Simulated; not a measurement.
# Ru2Au2Eu, PBE: a self-consistent calculation at fixed positions

Program: an electronic-structure code (development build), plane waves with its own PAW datasets. The cell is a known structure type with other elements put in, then strained and with its atoms displaced. It was generated, and needn't be a real material.

## Input

Lengths are in Å, energies in eV and positions fractional. Keys for the starting density, mixing and convergence are left out.

```yaml
crystal:
  lattice:
    - [4.373974, 0.000173, -0.000219]
    - [-2.186837, 3.787949, 0.000193]
    - [-0.000368, 0.000162, 7.332104]
  atoms:
    - { symbol: Ru, position: [0.342088, 0.673881, 0.262105], spin: 1.0 }
    - { symbol: Ru, position: [0.671192, 0.334942, 0.746049], spin: 1.0 }
    - { symbol: Au, position: [0.336917, 0.653101, 0.61089] }
    - { symbol: Au, position: [0.670916, 0.337789, 0.371829] }
    - { symbol: Eu, position: [0.005956, 0.987985, 0.005725], spin: -3.45 }
kpoints:
  mp_grid: { grid: [5, 5, 3], shift: [0.0, 0.0, 0.5] }
magnetization:
  spin_polarized: true
scf:
  occupations: { method: fermi_dirac }
  lower_state_search: "off"
hamiltonian:
  pseudopotentials: { kind: paw }
  xc: pbe
basis:
  ecutwfc: 420
```

## Result

- Free energy: -46818.6362 eV per cell, -9363.7272 eV per atom (its zero depends on the PAW datasets)
- Valence electrons: 87
- Spin: collinear
- Total spin moment of the cell: about -3.1 μB

Electrons near each atom are the smooth valence density's integral over a sphere (radii in Å: Ru 1.40, Au 1.40, Eu 1.40). The spheres may overlap, only waves up to 11 Å⁻¹ are summed, and the values aren't ionic charges. The spin moments are the program's own, from other spheres that don't overlap.

| Atom | Electrons | Spin moment, μB |
|---|---|---|
| Ru 1 | 14.99 | 1.44 |
| Ru 2 | 14.85 | 1.61 |
| Au 3 | 17.85 | 0.20 |
| Au 4 | 17.86 | 0.18 |
| Eu 5 | 14.73 | -6.64 |

Long-wave Fourier components of the smooth valence density, as its integral over the cell times exp(-iG·r), in electrons:

| h k l | d, Å | Re | Im |
|---|---|---|---|
| 0 0 1 | 7.332 | -11.8 | -1.89 |
| 1 0 0 | 3.788 | -14.0 | 0.40 |
| 0 1 0 | 3.788 | -14.8 | 0.76 |
| 1 -1 0 | 3.788 | -12.6 | -0.48 |
| 0 0 2 | 3.666 | -9.26 | 0.53 |
| 1 0 -1 | 3.366 | 23.4 | 0.16 |
| 0 1 1 | 3.365 | 25.1 | -0.97 |
| 1 -1 -1 | 3.365 | 16.7 | -3.62 |
| 1 0 1 | 3.365 | 17.4 | 1.15 |
| 0 1 -1 | 3.365 | 17.4 | 0.59 |
| 1 -1 1 | 3.365 | 22.1 | -2.33 |
| 1 0 -2 | 2.635 | 32.6 | -1.90 |
| 1 -1 -2 | 2.634 | -0.12 | 3.08 |
| 0 1 2 | 2.634 | 31.4 | 1.73 |

This state isn't known to be the ground state.
